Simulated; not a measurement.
# NiNaH3LaBAl2Ru2, r2SCAN: a self-consistent calculation at fixed positions

Program: an electronic-structure code (development build), plane waves with its own PAW datasets. The cell is a stack of two films. It was generated, and needn't be a real material.

## Input

Lengths are in Å, energies in eV and positions fractional. Keys for the starting density, mixing and convergence are left out.

```yaml
crystal:
  lattice:
    - [5.224465, 0.004083, -0.021403]
    - [0.002968, 3.826645, 0.007847]
    - [-0.031195, 0.015736, 7.607902]
  atoms:
    - { symbol: Ni, position: [0.466199, 0.442754, 0.177501], spin: 2.0 }
    - { symbol: Na, position: [0.963145, 0.956613, 0.199642] }
    - { symbol: H, position: [0.740129, 0.425306, 0.062982] }
    - { symbol: H, position: [0.227301, 0.48079, 0.063216] }
    - { symbol: H, position: [0.472848, 0.988547, 0.200191] }
    - { symbol: La, position: [0.566219, 0.370369, 0.786286] }
    - { symbol: B, position: [0.05915, 0.366379, 0.801534] }
    - { symbol: Al, position: [0.315717, 0.829912, 0.461328] }
    - { symbol: Al, position: [0.825113, 0.846221, 0.455541] }
    - { symbol: Ru, position: [0.072445, 0.352393, 0.45869], spin: 2.0 }
    - { symbol: Ru, position: [0.088524, 0.774581, 0.784805], spin: 2.0 }
kpoints:
  mp_grid: { grid: [4, 5, 3], shift: [0.0, 0.5, 0.0] }
magnetization:
  spin_polarized: true
scf:
  occupations: { method: fermi_dirac }
hamiltonian:
  pseudopotentials: { kind: paw }
  xc: r2scan
basis:
  ecutwfc: 500
```

## Result

- Free energy: -26659.9018 eV per cell, -2423.6274 eV per atom (its zero depends on the PAW datasets)
- Energy extrapolated to zero smearing: -26659.8253 eV per cell
- Valence electrons: 82
- k-points at the start of the run: 31
- Spin: collinear, with every site's spin moment under 0.01 μB

Electrons near each atom are the smooth valence density's integral over a sphere (radii in Å: Ni 1.38, Na 1.40, H 0.66, La 1.40, B 1.15, Al 1.40, Ru 1.40). The spheres may overlap, only waves up to 11 Å⁻¹ are summed, and the values aren't ionic charges.

| Atom | Electrons |
|---|---|
| Ni 1 | 17.72 |
| Na 2 | 8.65 |
| H 3 | 0.67 |
| H 4 | 0.65 |
| H 5 | 0.60 |
| La 6 | 8.28 |
| B 7 | 4.13 |
| Al 8 | 2.66 |
| Al 9 | 2.64 |
| Ru 10 | 15.60 |
| Ru 11 | 15.80 |

Long-wave Fourier components of the smooth valence density, as its integral over the cell times exp(-iG·r), in electrons:

| h k l | d, Å | Re | Im |
|---|---|---|---|
| 0 0 1 | 7.608 | -0.51 | -4.26 |
| 1 0 0 | 5.224 | 9.95 | -12.7 |
| 1 0 -1 | 4.323 | -15.7 | -7.58 |
| 1 0 1 | 4.290 | -12.2 | 14.3 |
| 0 1 0 | 3.827 | -17.3 | -5.29 |
| 0 0 2 | 3.804 | -19.5 | -2.44 |
| 0 1 1 | 3.424 | -10.9 | 10.3 |
| 0 1 -1 | 3.413 | 10.3 | 1.87 |
| 1 1 0 | 3.089 | 17.3 | 14.8 |
| 1 0 -2 | 3.087 | 3.46 | -14.0 |
| 1 -1 0 | 3.085 | 14.3 | -4.32 |
| 1 0 2 | 3.063 | 8.40 | 15.0 |
| 1 -1 -1 | 2.867 | -2.39 | 7.73 |
| 1 1 -1 | 2.864 | 15.8 | 14.5 |

This state isn't known to be the ground state.
